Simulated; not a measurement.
# Nb2Mg2Se2, r2SCAN +U with spin-orbit coupling: a self-consistent calculation at fixed positions

Program: an electronic-structure code (development build), plane waves with its own PAW datasets. The cell is a known structure type with other elements put in, at an estimated volume. It was generated, and needn't be a real material.

## Input

Lengths are in Å, energies in eV and positions fractional. Keys for the starting density, mixing and convergence are left out.

```yaml
crystal:
  lattice:
    - [0.0, 0.0, 4.852141]
    - [3.484363, 0.0, 0.0]
    - [1.742181, 6.204823, -2.426071]
  atoms:
    - { symbol: Nb, position: [0.6188, 0.8812, 0.2376], spin: 1, spin_axis: [0.25299, 0.90104, -0.35231] }
    - { symbol: Nb, position: [0.3812, 0.1188, 0.7624], spin: 1, spin_axis: [0.25299, 0.90104, -0.35231] }
    - { symbol: Mg, position: [0.221, 0.5, 0.0] }
    - { symbol: Mg, position: [0.779, 0.5, 0.0] }
    - { symbol: Se, position: [0.211, 0.789, 0.422] }
    - { symbol: Se, position: [0.789, 0.211, 0.578] }
kpoints:
  mp_grid: { grid: [4, 5, 3], shift: [0.0, 0.5, 0.5] }
magnetization:
  noncollinear: true
  spin_orbit: true
scf:
  occupations: { method: fermi_dirac }
hamiltonian:
  pseudopotentials: { kind: paw_fr }
  xc: r2scan
  hubbard:
    projectors: all-electron-ortho-atomic
    sites: [{ species: Nb, l: d, u_eff: 0.89 }]
basis:
  ecutwfc: 500
```

## Result

- Free energy: -23914.4065 eV per cell, -3985.7344 eV per atom (its zero depends on the PAW datasets)
- Energy extrapolated to zero smearing: -23914.3716 eV per cell
- Valence electrons: 78
- k-points at the start of the run: 31
- Spin: spinor wavefunctions
- Total spin moment of the cell: about (0.5, 1.6, -0.6) μB

Electrons near each atom are the smooth valence density's integral over a sphere (radii in Å: Nb 1.40, Mg 1.40, Se 1.40). The spheres may overlap, only waves up to 11 Å⁻¹ are summed, and the values aren't ionic charges. The spin moments are the program's own, under a smooth weight round each atom that overlaps its neighbours', so an atom can show some of a neighbour's spin and they needn't add up to the total.

| Atom | Electrons | Spin moment (x, y, z), μB |
|---|---|---|
| Nb 1 | 11.48 | 0.14, 0.50, -0.20 |
| Nb 2 | 11.48 | 0.14, 0.50, -0.20 |
| Mg 3 | 9.49 | 0.01, 0.05, -0.02 |
| Mg 4 | 9.49 | 0.01, 0.05, -0.02 |
| Se 5 | 15.21 | 0.00, -0.01, 0.00 |
| Se 6 | 15.21 | 0.00, -0.01, 0.00 |

Eigenvalues of the Hubbard occupation matrices (spin and orbital together):

- Nb 1 4d: 0.20 0.33 0.36 0.37 0.41 0.47 0.47 0.59 0.65 0.86
- Nb 2 4d: 0.20 0.33 0.36 0.37 0.41 0.47 0.47 0.59 0.65 0.86

Long-wave Fourier components of the smooth valence density, as its integral over the cell times exp(-iG·r), in electrons:

| h k l | d, Å | Re | Im |
|---|---|---|---|
| 0 0 1 | 6.205 | -5.75 | 0.00 |
| 1 0 -1 | 4.519 | -4.74 | 0.00 |
| 1 0 0 | 4.519 | -4.74 | 0.00 |
| 0 1 0 | 3.355 | 2.01 | 0.00 |
| 0 1 1 | 3.355 | 2.01 | 0.00 |
| 1 0 -2 | 3.148 | -3.83 | 0.00 |
| 1 0 1 | 3.148 | -3.82 | 0.00 |
| 0 0 2 | 3.102 | 13.1 | 0.00 |
| 1 -1 -1 | 2.830 | 5.93 | 0.00 |
| 1 1 0 | 2.830 | 5.93 | 0.00 |
| 0 1 -1 | 2.665 | -33.9 | 0.00 |
| 0 1 2 | 2.665 | -33.9 | 0.00 |
| 1 1 -1 | 2.575 | -20.4 | 0.00 |
| 1 -1 0 | 2.575 | -20.4 | 0.00 |

This state isn't known to be the ground state.
